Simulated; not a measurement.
# Zr2Cr4, r2SCAN: a self-consistent calculation at fixed positions

Program: an electronic-structure code (development build), plane waves with its own PAW datasets. The cell is strained, with displaced atoms. It was generated, and needn't be a real material.

## Input

Lengths are in Å, energies in eV and positions fractional. Keys for the starting density, mixing and convergence are left out.

```yaml
crystal:
  lattice:
    - [0.002941, 3.810224, 3.627873]
    - [3.691655, 0.043659, 3.587154]
    - [3.712151, 3.790001, 0.023164]
  atoms:
    - { symbol: Zr, position: [0.009184, 0.950396, 0.00872] }
    - { symbol: Zr, position: [0.192323, 0.2405, 0.309919] }
    - { symbol: Cr, position: [0.592153, 0.654097, 0.623383] }
    - { symbol: Cr, position: [0.066222, 0.620422, 0.665543] }
    - { symbol: Cr, position: [0.584354, 0.582671, 0.19314] }
    - { symbol: Cr, position: [0.573537, 0.156952, 0.66881] }
kpoints:
  mp_grid: { grid: [4, 4, 4], shift: [0.5, 0.0, 0.0] }
magnetization:
  spin_polarized: false
scf:
  occupations: { method: fermi_dirac, width: 0.0281 }
  lower_state_search: "off"
hamiltonian:
  pseudopotentials: { kind: paw }
  xc: r2scan
basis:
  ecutwfc: 500
```

## Result

- Free energy: -21918.3197 eV per cell, -3653.0533 eV per atom (its zero depends on the PAW datasets)
- Energy extrapolated to zero smearing: -21918.3130 eV per cell
- Valence electrons: 80
- k-points at the start of the run: 32
- Spin: not polarised

Electrons near each atom are the smooth valence density's integral over a sphere (radii in Å: Zr 1.40, Cr 1.40). The spheres may overlap, only waves up to 11 Å⁻¹ are summed, and the values aren't ionic charges.

| Atom | Electrons |
|---|---|
| Zr 1 | 10.01 |
| Zr 2 | 10.01 |
| Cr 3 | 13.51 |
| Cr 4 | 13.48 |
| Cr 5 | 13.50 |
| Cr 6 | 13.53 |

Long-wave Fourier components of the smooth valence density, as the integral over the cell of the density times exp(-iG·r), in electrons:

| h k l | d, Å | Re | Im |
|---|---|---|---|
| 1 1 1 | 4.286 | -7.76 | -6.39 |
| 1 0 0 | 4.283 | -7.92 | 4.24 |
| 0 0 1 | 4.251 | -10.2 | 8.90 |
| 0 1 0 | 4.220 | -9.94 | 7.60 |
| 1 0 1 | 3.778 | 3.42 | -0.70 |
| 0 1 1 | 3.700 | 2.51 | 3.26 |
| 1 1 0 | 3.595 | 0.54 | -0.64 |
| 1 1 2 | 2.652 | 9.36 | -2.91 |
| 1 -1 0 | 2.635 | 10.4 | -4.32 |
| 2 1 1 | 2.627 | 10.1 | 0.80 |
| 1 0 -1 | 2.585 | 10.2 | -0.63 |
| 0 1 -1 | 2.582 | 10.3 | -1.43 |
| 1 2 1 | 2.572 | 8.88 | 11.3 |
| 2 1 2 | 2.277 | 17.0 | -11.1 |

This state isn't known to be the ground state. Spin polarisation was switched off, and a magnetic state may lie much lower.
